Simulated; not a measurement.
# S4Pr2Se2, PBE: a self-consistent calculation at fixed positions

Program: an electronic-structure code (development build), plane waves with its own PAW datasets. The cell is a known structure type with other elements put in, then strained and with its atoms displaced. It was generated, and needn't be a real material.

## Input

Lengths are in Å, energies in eV and positions fractional. Keys for the starting density, mixing and convergence are left out.

```yaml
crystal:
  lattice:
    - [4.024513, 0.001516, -0.023746]
    - [2.0078, -11.884949, -0.035397]
    - [0.02374, -0.007998, -4.047197]
  atoms:
    - { symbol: S, position: [0.578477, 0.859608, 0.729446] }
    - { symbol: S, position: [0.402161, 0.140875, 0.252796] }
    - { symbol: S, position: [0.9551, 0.129838, 0.765712] }
    - { symbol: S, position: [0.110338, 0.847826, 0.264066] }
    - { symbol: Pr, position: [0.178459, 0.651204, 0.724501] }
    - { symbol: Pr, position: [0.807607, 0.366256, 0.272162] }
    - { symbol: Se, position: [0.301944, 0.393937, 0.768318] }
    - { symbol: Se, position: [0.703098, 0.598062, 0.246837] }
kpoints:
  mp_grid: { grid: [5, 2, 5], shift: [0.5, 0.5, 0.5] }
magnetization:
  spin_polarized: false
scf:
  occupations: { method: gaussian, width: 0.2529 }
  lower_state_search: "off"
hamiltonian:
  pseudopotentials: { kind: paw }
  xc: pbe
basis:
  ecutwfc: 420
```

## Result

- Free energy: -28421.1984 eV per cell, -3552.6498 eV per atom (its zero depends on the PAW datasets)
- Energy extrapolated to zero smearing: -28420.7767 eV per cell
- Valence electrons: 82
- k-points at the start of the run: 25
- Spin: not polarised

Electrons near each atom are the smooth valence density's integral over a sphere (radii in Å: S 1.32, Pr 1.40, Se 1.40). The spheres may overlap, only waves up to 11 Å⁻¹ are summed, and the values aren't ionic charges.

| Atom | Electrons |
|---|---|
| S 1 | 4.92 |
| S 2 | 4.89 |
| S 3 | 4.87 |
| S 4 | 4.95 |
| Pr 5 | 10.38 |
| Pr 6 | 10.41 |
| Se 7 | 15.18 |
| Se 8 | 15.21 |

Long-wave Fourier components of the smooth valence density, as its integral over the cell times exp(-iG·r), in electrons:

| h k l | d, Å | Re | Im |
|---|---|---|---|
| 0 1 0 | 11.886 | -25.6 | 0.70 |
| 0 2 0 | 5.943 | 0.02 | 0.65 |
| 0 0 1 | 4.047 | -1.14 | -0.16 |
| 1 0 0 | 3.968 | -1.60 | -1.31 |
| 1 1 0 | 3.967 | -1.27 | -1.47 |
| 0 3 0 | 3.962 | 9.56 | -2.95 |
| 0 1 1 | 3.836 | 3.26 | -0.31 |
| 0 1 -1 | 3.826 | -3.68 | -3.22 |
| 1 -1 0 | 3.589 | 6.77 | -2.55 |
| 1 2 0 | 3.587 | 5.93 | 1.38 |
| 0 2 1 | 3.351 | -9.01 | -1.38 |
| 0 2 -1 | 3.339 | 11.0 | 2.01 |
| 1 -2 0 | 3.073 | -12.4 | 4.29 |
| 1 3 0 | 3.070 | -13.7 | -2.26 |

This state isn't known to be the ground state.
